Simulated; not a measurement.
# V8N8, PBE: a self-consistent calculation at fixed positions

Program: an electronic-structure code (development build), plane waves with its own PAW datasets. The cell is strained, with displaced atoms. It was generated, and needn't be a real material.

## Input

Lengths are in Å, energies in eV and positions fractional. Keys for the starting density, mixing and convergence are left out.

```yaml
crystal:
  lattice:
    - [-0.02517, 4.035814, 4.021665]
    - [5.992719, -0.03696, 2.010037]
    - [3.995538, -0.025584, -4.021251]
  atoms:
    - { symbol: V, position: [0.493388, 0.235715, 0.127026] }
    - { symbol: V, position: [0.010023, 0.230495, 0.147025] }
    - { symbol: V, position: [0.495189, 0.269085, 0.603688] }
    - { symbol: V, position: [0.48605, 0.768048, 0.365803] }
    - { symbol: V, position: [0.017537, 0.244929, 0.632565] }
    - { symbol: V, position: [0.024812, 0.721169, 0.402287] }
    - { symbol: V, position: [0.519852, 0.750187, 0.896849] }
    - { symbol: V, position: [0.984168, 0.740134, 0.87827] }
    - { symbol: "N", position: [0.013893, 0.996797, 0.013806] }
    - { symbol: "N", position: [0.518408, 0.002043, 0.987422] }
    - { symbol: "N", position: [0.987413, 0.992269, 0.490888] }
    - { symbol: "N", position: [0.002313, 0.486377, 0.285109] }
    - { symbol: "N", position: [0.460747, 0.025605, 0.473063] }
    - { symbol: "N", position: [0.467607, 0.516711, 0.223246] }
    - { symbol: "N", position: [0.03204, 0.470478, 0.806295] }
    - { symbol: "N", position: [0.525826, 0.483235, 0.766645] }
kpoints:
  mp_grid: { grid: [5, 4, 5], shift: [0.5, 0.5, 0.0] }
magnetization:
  spin_polarized: false
scf:
  occupations: { method: fermi_dirac }
  lower_state_search: "off"
hamiltonian:
  pseudopotentials: { kind: paw }
  xc: pbe
basis:
  ecutwfc: 420
```

## Result

- Free energy: -26384.7311 eV per cell, -1649.0457 eV per atom (its zero depends on the PAW datasets)
- Energy extrapolated to zero smearing: -26384.5392 eV per cell
- Valence electrons: 144
- k-points at the start of the run: 50
- Spin: not polarised

Electrons near each atom are the smooth valence density's integral over a sphere (radii in Å: V 1.40, N 1.02). The spheres may overlap, only waves up to 11 Å⁻¹ are summed, and the values aren't ionic charges.

| Atom | Electrons |
|---|---|
| V 1 | 13.70 |
| V 2 | 13.99 |
| V 3 | 13.66 |
| V 4 | 13.37 |
| V 5 | 13.48 |
| V 6 | 13.52 |
| V 7 | 13.51 |
| V 8 | 13.39 |
| N 9 | 5.19 |
| N 10 | 5.23 |
| N 11 | 5.15 |
| N 12 | 5.33 |
| N 13 | 5.30 |
| N 14 | 5.17 |
| N 15 | 5.24 |
| N 16 | 5.18 |

Long-wave Fourier components of the smooth valence density, as its integral over the cell times exp(-iG·r), in electrons:

| h k l | d, Å | Re | Im |
|---|---|---|---|
| 1 0 -1 | 4.854 | 1.22 | 1.80 |
| 0 1 1 | 4.809 | 0.56 | -0.64 |
| 0 1 0 | 4.657 | 0.04 | -1.64 |
| 1 1 0 | 4.620 | -4.21 | 0.25 |
| 1 0 0 | 4.035 | 0.05 | -4.25 |
| 1 -1 -1 | 3.707 | 1.04 | -1.38 |
| 0 0 1 | 3.687 | 0.34 | -2.87 |
| 1 1 -1 | 3.096 | -0.07 | -1.09 |
| 0 2 1 | 3.084 | -3.26 | -2.05 |
| 1 -1 -2 | 2.834 | -0.36 | 2.75 |
| 1 2 0 | 2.834 | -0.10 | -4.55 |
| 2 0 -1 | 2.730 | -3.50 | 0.19 |
| 2 1 -1 | 2.718 | 3.82 | 1.90 |
| 1 1 1 | 2.706 | -3.00 | -2.78 |

This state isn't known to be the ground state.
